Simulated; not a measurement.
# GdNb, r2SCAN: a self-consistent calculation at fixed positions

Program: an electronic-structure code (development build), plane waves with its own PAW datasets. The system is an isolated atom, molecule or cluster in a periodic box.

## Input

Lengths are in Å, energies in eV and positions fractional. Keys for the starting density, mixing and convergence are left out.

```yaml
crystal:
  lattice:
    - [13.346435, 0.0, 0.0]
    - [0.0, 12.426344, 0.0]
    - [0.0, 0.0, 10.407896]
  atoms:
    - { symbol: Gd, position: [0.547117, 0.193379, 0.943328] }
    - { symbol: Nb, position: [0.309401, 0.95664, 0.767456] }
kpoints:
  mp_grid: { grid: [1, 1, 1], shift: [0.0, 0.0, 0.0] }
magnetization:
  spin_polarized: false
scf:
  occupations: { method: fermi_dirac }
  lower_state_search: standard
hamiltonian:
  pseudopotentials: { kind: paw }
  xc: r2scan
basis:
  ecutwfc: 500
```

## Result

- Free energy: -13890.4987 eV per cell, -6945.2494 eV per atom (its zero depends on the PAW datasets)
- Energy extrapolated to zero smearing: -13890.3449 eV per cell
- Valence electrons: 31
- k-points at the start of the run: 1
- Spin: not polarised

Electrons near each atom are the smooth valence density's integral over a sphere (radii in Å: Gd 1.40, Nb 1.40). The spheres may overlap, only waves up to 11 Å⁻¹ are summed, and the values aren't ionic charges.

| Atom | Electrons |
|---|---|
| Gd 1 | 15.70 |
| Nb 2 | 10.84 |

Long-wave Fourier components of the smooth valence density, as its integral over the cell times exp(-iG·r), in electrons:

| h k l | d, Å | Re | Im |
|---|---|---|---|
| 1 0 0 | 13.346 | -21.0 | -6.69 |
| 0 1 0 | 12.426 | 18.0 | -12.7 |
| 0 0 1 | 10.408 | 17.0 | 18.0 |
| 1 1 0 | 9.095 | -2.25 | 4.48 |
| 1 -1 0 | 9.095 | -17.2 | -22.6 |
| 1 0 1 | 8.207 | -5.79 | -6.46 |
| 1 0 -1 | 8.207 | -24.1 | 12.9 |
| 0 1 1 | 7.979 | 8.68 | -0.68 |
| 0 1 -1 | 7.979 | 4.31 | -26.9 |
| 1 1 1 | 6.848 | 4.66 | 11.8 |
| 1 1 -1 | 6.848 | -6.60 | 14.9 |
| 1 -1 1 | 6.848 | 3.55 | -22.6 |
| 1 -1 -1 | 6.848 | -22.8 | -2.64 |
| 2 0 0 | 6.673 | 4.77 | -1.07 |

This state isn't known to be the ground state.
